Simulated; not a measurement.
# K8As8Ge4, PBEsol: a self-consistent calculation at fixed positions

Program: an electronic-structure code (development build), plane waves with its own PAW datasets. The cell is a crystal's, with a point defect. It was generated, and needn't be a real material.

## Input

Lengths are in Å, energies in eV and positions fractional. Keys for the starting density, mixing and convergence are left out.

```yaml
crystal:
  lattice:
    - [0.219189, 6.960673, 6.965275]
    - [6.943843, -3.228178, 3.434464]
    - [6.977679, 3.46745, -3.246337]
  atoms:
    - { symbol: K, position: [0.159341, 0.189658, 0.527199] }
    - { symbol: K, position: [0.662737, 0.690776, 0.028079] }
    - { symbol: K, position: [0.333159, 0.309442, 0.972236] }
    - { symbol: K, position: [0.837801, 0.811758, 0.478188] }
    - { symbol: As, position: [0.087926, 0.77394, 0.934838] }
    - { symbol: K, position: [0.586682, 0.26655, 0.440358] }
    - { symbol: K, position: [0.41542, 0.721635, 0.560407] }
    - { symbol: K, position: [0.919443, 0.220695, 0.050577] }
    - { symbol: Ge, position: [0.128177, 0.627142, 0.372422] }
    - { symbol: Ge, position: [0.624284, 0.126103, 0.873758] }
    - { symbol: Ge, position: [0.372547, 0.874972, 0.124174] }
    - { symbol: Ge, position: [0.876606, 0.372426, 0.630012] }
    - { symbol: As, position: [0.156871, 0.939299, 0.267005] }
    - { symbol: As, position: [0.667332, 0.440816, 0.767718] }
    - { symbol: As, position: [0.342645, 0.566594, 0.230875] }
    - { symbol: As, position: [0.839564, 0.066748, 0.725853] }
    - { symbol: As, position: [0.076707, 0.510214, 0.696071] }
    - { symbol: As, position: [0.587032, 0.028651, 0.187464] }
    - { symbol: K, position: [0.407562, 0.983661, 0.807529] }
    - { symbol: As, position: [0.910822, 0.482016, 0.308589] }
kpoints:
  mp_grid: { grid: [2, 3, 3], shift: [0.5, 0.5, 0.0] }
magnetization:
  spin_polarized: false
scf:
  occupations: { method: fermi_dirac, width: 0.0146 }
  lower_state_search: "off"
hamiltonian:
  pseudopotentials: { kind: paw }
  xc: pbesol
basis:
  ecutwfc: 420
```

## Result

- Free energy: -67647.3989 eV per cell, -3382.3699 eV per atom (its zero depends on the PAW datasets)
- Energy extrapolated to zero smearing: -67647.3989 eV per cell
- Valence electrons: 248
- k-points at the start of the run: 9
- Spin: not polarised

Electrons near each atom are the smooth valence density's integral over a sphere (radii in Å: K 1.40, As 1.40, Ge 1.40). The spheres may overlap, only waves up to 11 Å⁻¹ are summed, and the values aren't ionic charges.

| Atom | Electrons |
|---|---|
| K 1 | 7.83 |
| K 2 | 7.83 |
| K 3 | 7.83 |
| K 4 | 7.83 |
| As 5 | 13.49 |
| K 6 | 7.84 |
| K 7 | 7.83 |
| K 8 | 7.83 |
| Ge 9 | 12.87 |
| Ge 10 | 13.01 |
| Ge 11 | 13.00 |
| Ge 12 | 13.03 |
| As 13 | 14.01 |
| As 14 | 14.05 |
| As 15 | 14.02 |
| As 16 | 13.98 |
| As 17 | 13.96 |
| As 18 | 13.98 |
| K 19 | 8.10 |
| As 20 | 13.92 |

Long-wave Fourier components of the smooth valence density, as its integral over the cell times exp(-iG·r), in electrons:

| h k l | d, Å | Re | Im |
|---|---|---|---|
| 1 0 0 | 9.840 | 12.0 | 0.75 |
| 0 0 1 | 7.844 | 4.26 | -1.94 |
| 0 1 0 | 7.799 | -4.57 | 3.56 |
| 0 1 1 | 6.956 | 64.0 | -0.66 |
| 1 0 1 | 6.211 | -66.8 | 5.58 |
| 1 1 0 | 6.185 | 11.9 | 6.17 |
| 1 0 -1 | 6.060 | 7.30 | -11.8 |
| 1 -1 0 | 6.042 | -69.0 | -3.54 |
| 1 1 1 | 5.801 | 1.77 | 9.28 |
| 1 -1 -1 | 5.566 | -0.38 | -7.92 |
| 2 0 0 | 4.920 | 2.34 | -9.52 |
| 0 1 -1 | 4.729 | -2.62 | 10.7 |
| 1 -1 1 | 4.263 | -1.74 | -1.92 |
| 1 1 -1 | 4.261 | 6.80 | 1.24 |

This state isn't known to be the ground state.
